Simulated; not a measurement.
# Sb2Na2Se2O, PBE: a self-consistent calculation at fixed positions

Program: an electronic-structure code (development build), plane waves with its own PAW datasets. The cell is a known structure type with other elements put in, at an estimated volume. It was generated, and needn't be a real material.

## Input

Lengths are in Å, energies in eV and positions fractional. Keys for the starting density, mixing and convergence are left out.

```yaml
crystal:
  lattice:
    - [0.0, 4.430522, 0.0]
    - [4.430522, 0.0, 0.0]
    - [2.215261, 2.215261, -8.833051]
  atoms:
    - { symbol: Sb, position: [0.12149, 0.12149, 0.75702] }
    - { symbol: Sb, position: [0.87851, 0.87851, 0.24298] }
    - { symbol: Na, position: [0.3188, 0.3188, 0.3624] }
    - { symbol: Na, position: [0.6812, 0.6812, 0.6376] }
    - { symbol: Se, position: [0.5, 0.0, 0.0] }
    - { symbol: Se, position: [0.0, 0.5, 0.0] }
    - { symbol: O, position: [0.5, 0.5, 0.0] }
kpoints:
  mp_grid: { grid: [4, 4, 2], shift: [0.0, 0.0, 0.5] }
magnetization:
  spin_polarized: false
scf:
  occupations: { method: fermi_dirac }
  lower_state_search: "off"
hamiltonian:
  pseudopotentials: { kind: paw }
  xc: pbe
basis:
  ecutwfc: 420
```

## Result

- Free energy: -27444.8510 eV per cell, -3920.6930 eV per atom (its zero depends on the PAW datasets)
- Energy extrapolated to zero smearing: -27444.7819 eV per cell
- Valence electrons: 86
- k-points at the start of the run: 10
- Spin: not polarised

Electrons near each atom are the smooth valence density's integral over a sphere (radii in Å: Sb 1.40, Na 1.40, Se 1.40, O 0.95). The spheres may overlap, only waves up to 11 Å⁻¹ are summed, and the values aren't ionic charges.

| Atom | Electrons |
|---|---|
| Sb 1 | 13.00 |
| Sb 2 | 13.00 |
| Na 3 | 8.21 |
| Na 4 | 8.21 |
| Se 5 | 14.79 |
| Se 6 | 14.79 |
| O 7 | 5.50 |

Long-wave Fourier components of the smooth valence density, as its integral over the cell times exp(-iG·r), in electrons:

| h k l | d, Å | Re | Im |
|---|---|---|---|
| 0 0 1 | 8.833 | 26.3 | 0.00 |
| 0 0 2 | 4.417 | 6.11 | 0.00 |
| 0 1 0 | 4.297 | 4.80 | 0.00 |
| 0 1 1 | 4.297 | 4.80 | 0.00 |
| 1 0 0 | 4.297 | 4.80 | 0.00 |
| 1 0 1 | 4.297 | 4.80 | 0.00 |
| 0 1 2 | 3.540 | -4.46 | 0.00 |
| 0 1 -1 | 3.540 | -4.45 | 0.00 |
| 1 0 2 | 3.540 | -4.46 | 0.00 |
| 1 0 -1 | 3.540 | -4.45 | 0.00 |
| 1 1 1 | 3.133 | 14.1 | 0.00 |
| 1 -1 0 | 3.133 | 14.1 | 0.00 |
| 1 1 0 | 2.953 | -24.8 | 0.00 |
| 1 1 2 | 2.953 | -24.8 | 0.00 |

This state isn't known to be the ground state.
